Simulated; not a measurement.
# GaYbRh3, PBE with spin-orbit coupling: a self-consistent calculation at fixed positions

Program: an electronic-structure code (development build), plane waves with its own PAW datasets. The cell is a known structure type with other elements put in, at an estimated volume. It was generated, and needn't be a real material.

## Input

Lengths are in Å, energies in eV and positions fractional. Keys for the starting density, mixing and convergence are left out.

```yaml
crystal:
  lattice:
    - [4.3709653, 0.0, 0.0]
    - [0.0, 4.3709653, 0.0]
    - [0.0, 0.0, 4.3709653]
  atoms:
    - { symbol: Ga, position: [0.5, 0.5, 0.5] }
    - { symbol: Yb, position: [0.0, 0.0, 0.0], spin: 1, spin_axis: [1.0, 0.0, 0.0] }
    - { symbol: Rh, position: [0.0, 0.5, 0.5], spin: 1, spin_axis: [1.0, 0.0, 0.0] }
    - { symbol: Rh, position: [0.5, 0.0, 0.5], spin: 1, spin_axis: [1.0, 0.0, 0.0] }
    - { symbol: Rh, position: [0.5, 0.5, 0.0], spin: 1, spin_axis: [1.0, 0.0, 0.0] }
kpoints:
  mp_grid: { grid: [4, 4, 4], shift: [0.0, 0.0, 0.0] }
magnetization:
  noncollinear: true
  spin_orbit: true
scf:
  occupations: { method: gaussian, width: 0.0345 }
hamiltonian:
  pseudopotentials: { kind: paw_fr }
  xc: pbe
basis:
  ecutwfc: 420
```

## Result

- Free energy: -36807.4930 eV per cell, -7361.4986 eV per atom (its zero depends on the PAW datasets)
- Energy extrapolated to zero smearing: -36807.4887 eV per cell
- Valence electrons: 88
- k-points at the start of the run: 64 (the crystal's symmetry wasn't imposed)
- Spin: spinor wavefunctions
- Total spin moment of the cell: about (-0.1, 0.0, 0.0) μB

Electrons near each atom are the smooth valence density's integral over a sphere (radii in Å: Ga 1.40, Yb 1.40, Rh 1.40). The spheres may overlap, only waves up to 11 Å⁻¹ are summed, and the values aren't ionic charges. The spin moments are the program's own, under a smooth weight round each atom that overlaps its neighbours', so an atom can show some of a neighbour's spin and they needn't add up to the total.

| Atom | Electrons | Spin moment (x, y, z), μB |
|---|---|---|
| Ga 1 | 14.16 | 0.00, 0.00, 0.00 |
| Yb 2 | 21.99 | -0.01, 0.00, 0.00 |
| Rh 3 | 16.53 | -0.04, 0.00, 0.00 |
| Rh 4 | 16.53 | -0.04, 0.00, 0.00 |
| Rh 5 | 16.53 | -0.04, 0.00, 0.00 |

Long-wave Fourier components of the smooth valence density, as its integral over the cell times exp(-iG·r), in electrons:

| h k l | d, Å | Re | Im |
|---|---|---|---|
| 0 0 1 | 4.371 | -4.75 | 0.00 |
| 0 1 0 | 4.371 | -4.76 | 0.00 |
| 1 0 0 | 4.371 | -4.75 | 0.00 |
| 0 1 1 | 3.091 | 14.8 | 0.00 |
| 0 1 -1 | 3.091 | 14.8 | 0.00 |
| 1 0 1 | 3.091 | 14.8 | 0.00 |
| 1 0 -1 | 3.091 | 14.8 | 0.00 |
| 1 1 0 | 3.091 | 14.8 | 0.00 |
| 1 -1 0 | 3.091 | 14.8 | 0.00 |
| 1 1 1 | 2.524 | 33.5 | 0.00 |
| 1 1 -1 | 2.524 | 33.5 | 0.00 |
| 1 -1 1 | 2.524 | 33.5 | 0.00 |
| 1 -1 -1 | 2.524 | 33.5 | 0.00 |
| 0 0 2 | 2.186 | 43.1 | 0.00 |

This state isn't known to be the ground state.
